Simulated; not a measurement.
# K2CrLi2O6, r2SCAN: a self-consistent calculation at fixed positions

Program: an electronic-structure code (development build), plane waves with its own PAW datasets. The cell is a known structure type with other elements put in, at an estimated volume. It was generated, and needn't be a real material.

## Input

Lengths are in Å, energies in eV and positions fractional. Keys for the starting density, mixing and convergence are left out.

```yaml
crystal:
  lattice:
    - [5.35258233, 0.0, 0.0]
    - [-2.67629116, 4.63547242, 0.0]
    - [0.0, -3.09031191, 5.93382719]
  atoms:
    - { symbol: K, position: [0.80396, 0.60782, 0.41178] }
    - { symbol: K, position: [0.19604, 0.39218, 0.58822] }
    - { symbol: Cr, position: [0.0, 0.0, 0.0] }
    - { symbol: Li, position: [0.624, 0.2479, 0.8719] }
    - { symbol: Li, position: [0.376, 0.7521, 0.1281] }
    - { symbol: O, position: [0.74196, 0.01822, 0.76018] }
    - { symbol: O, position: [0.74196, 0.48392, 0.76018] }
    - { symbol: O, position: [0.27626, 0.01822, 0.76018] }
    - { symbol: O, position: [0.25804, 0.98178, 0.23982] }
    - { symbol: O, position: [0.72374, 0.98178, 0.23982] }
    - { symbol: O, position: [0.25804, 0.51608, 0.23982] }
kpoints:
  mp_grid: { grid: [4, 5, 3], shift: [0.5, 0.5, 0.0] }
magnetization:
  spin_polarized: false
scf:
  occupations: { method: methfessel_paxton, width: 0.0334 }
  lower_state_search: "off"
hamiltonian:
  pseudopotentials: { kind: paw }
  xc: r2scan
basis:
  ecutwfc: 500
```

## Result

- Free energy: -10280.7915 eV per cell, -934.6174 eV per atom (its zero depends on the PAW datasets)
- Energy extrapolated to zero smearing: -10280.7914 eV per cell
- Valence electrons: 74
- k-points at the start of the run: 30
- Spin: not polarised

Electrons near each atom are the smooth valence density's integral over a sphere (radii in Å: K 1.40, Cr 1.40, Li 1.40, O 0.95). The spheres may overlap, only waves up to 11 Å⁻¹ are summed, and the values aren't ionic charges.

| Atom | Electrons |
|---|---|
| K 1 | 7.88 |
| K 2 | 7.88 |
| Cr 3 | 12.90 |
| Li 4 | 6.71 |
| Li 5 | 6.71 |
| O 6 | 5.47 |
| O 7 | 5.47 |
| O 8 | 5.47 |
| O 9 | 5.47 |
| O 10 | 5.47 |
| O 11 | 5.47 |

Long-wave Fourier components of the smooth valence density, as its integral over the cell times exp(-iG·r), in electrons:

| h k l | d, Å | Re | Im |
|---|---|---|---|
| 0 0 1 | 5.934 | 4.97 | 0.00 |
| 1 -1 0 | 4.486 | 9.46 | 0.00 |
| 0 1 -1 | 4.486 | 9.47 | 0.00 |
| 1 0 0 | 4.486 | 9.47 | 0.00 |
| 0 1 0 | 4.111 | 11.3 | 0.00 |
| 1 0 -1 | 4.111 | 11.3 | 0.00 |
| 1 -1 1 | 4.111 | 11.3 | 0.00 |
| 1 -1 -1 | 3.210 | -1.76 | 0.00 |
| 0 1 -2 | 3.210 | -1.79 | 0.00 |
| 1 0 1 | 3.210 | -1.75 | 0.00 |
| 0 0 2 | 2.967 | -13.0 | 0.00 |
| 0 1 1 | 2.824 | 24.3 | 0.00 |
| 1 0 -2 | 2.824 | 24.3 | 0.00 |
| 1 -1 2 | 2.824 | 24.3 | 0.00 |

This state isn't known to be the ground state.
